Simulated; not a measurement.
# Ca4Si6Cd2, r2SCAN: a self-consistent calculation at fixed positions

Program: an electronic-structure code (development build), plane waves with its own PAW datasets. The cell is a known structure type with other elements put in, then strained and with its atoms displaced. It was generated, and needn't be a real material.

## Input

Lengths are in Å, energies in eV and positions fractional. Keys for the starting density, mixing and convergence are left out.

```yaml
crystal:
  lattice:
    - [-4.239959, 7.343099, -0.058086]
    - [4.273684, -0.015412, 4.493475]
    - [4.266002, 7.358147, -0.018264]
  atoms:
    - { symbol: Ca, position: [0.255395, 0.49267, 0.737683] }
    - { symbol: Ca, position: [0.751161, 0.497475, 0.241995] }
    - { symbol: Ca, position: [0.243004, 0.495452, 0.256061] }
    - { symbol: Ca, position: [0.74476, 0.479553, 0.762368] }
    - { symbol: Si, position: [0.82694, 0.004269, 0.317718] }
    - { symbol: Si, position: [0.173384, 0.01527, 0.67245] }
    - { symbol: Si, position: [0.680022, 0.99, 0.154997] }
    - { symbol: Si, position: [0.325912, 0.002262, 0.83707] }
    - { symbol: Si, position: [0.157067, 0.994353, 0.164409] }
    - { symbol: Si, position: [0.830571, 0.006555, 0.84705] }
    - { symbol: Cd, position: [0.657997, 0.979194, 0.673558] }
    - { symbol: Cd, position: [0.327035, 0.000404, 0.331492] }
kpoints:
  mp_grid: { grid: [3, 4, 3], shift: [0.0, 0.5, 0.0] }
magnetization:
  spin_polarized: false
scf:
  occupations: { method: fermi_dirac, width: 0.0476 }
  lower_state_search: "off"
hamiltonian:
  pseudopotentials: { kind: paw }
  xc: r2scan
basis:
  ecutwfc: 500
```

## Result

- Free energy: -27661.8685 eV per cell, -2305.1557 eV per atom (its zero depends on the PAW datasets)
- Energy extrapolated to zero smearing: -27661.8522 eV per cell
- Valence electrons: 104
- k-points at the start of the run: 18
- Spin: not polarised

Electrons near each atom are the smooth valence density's integral over a sphere (radii in Å: Ca 1.40, Si 1.40, Cd 1.40). The spheres may overlap, only waves up to 11 Å⁻¹ are summed, and the values aren't ionic charges.

| Atom | Electrons |
|---|---|
| Ca 1 | 8.39 |
| Ca 2 | 8.38 |
| Ca 3 | 8.37 |
| Ca 4 | 8.37 |
| Si 5 | 3.39 |
| Si 6 | 3.35 |
| Si 7 | 3.54 |
| Si 8 | 3.41 |
| Si 9 | 3.35 |
| Si 10 | 3.45 |
| Cd 11 | 18.98 |
| Cd 12 | 18.98 |

Long-wave Fourier components of the smooth valence density, as its integral over the cell times exp(-iG·r), in electrons:

| h k l | d, Å | Re | Im |
|---|---|---|---|
| 1 0 1 | 7.350 | -14.8 | 0.64 |
| 1 -1 0 | 5.717 | -13.0 | 0.67 |
| 0 1 1 | 5.698 | -13.6 | -0.75 |
| 0 0 1 | 5.682 | -13.0 | 0.13 |
| 1 0 0 | 5.643 | -14.9 | -0.69 |
| 0 1 0 | 4.473 | 17.3 | 0.31 |
| 1 -1 -1 | 4.253 | 28.0 | -1.42 |
| 2 -1 1 | 3.851 | 28.6 | 0.70 |
| 1 0 2 | 3.847 | 26.5 | 0.52 |
| 1 -1 1 | 3.839 | -15.5 | -0.72 |
| 1 1 2 | 3.834 | 27.6 | 2.89 |
| 2 0 1 | 3.811 | 26.5 | 2.40 |
| 1 1 1 | 3.804 | -11.5 | -1.55 |
| 0 1 2 | 3.687 | 5.91 | 1.11 |

This state isn't known to be the ground state.
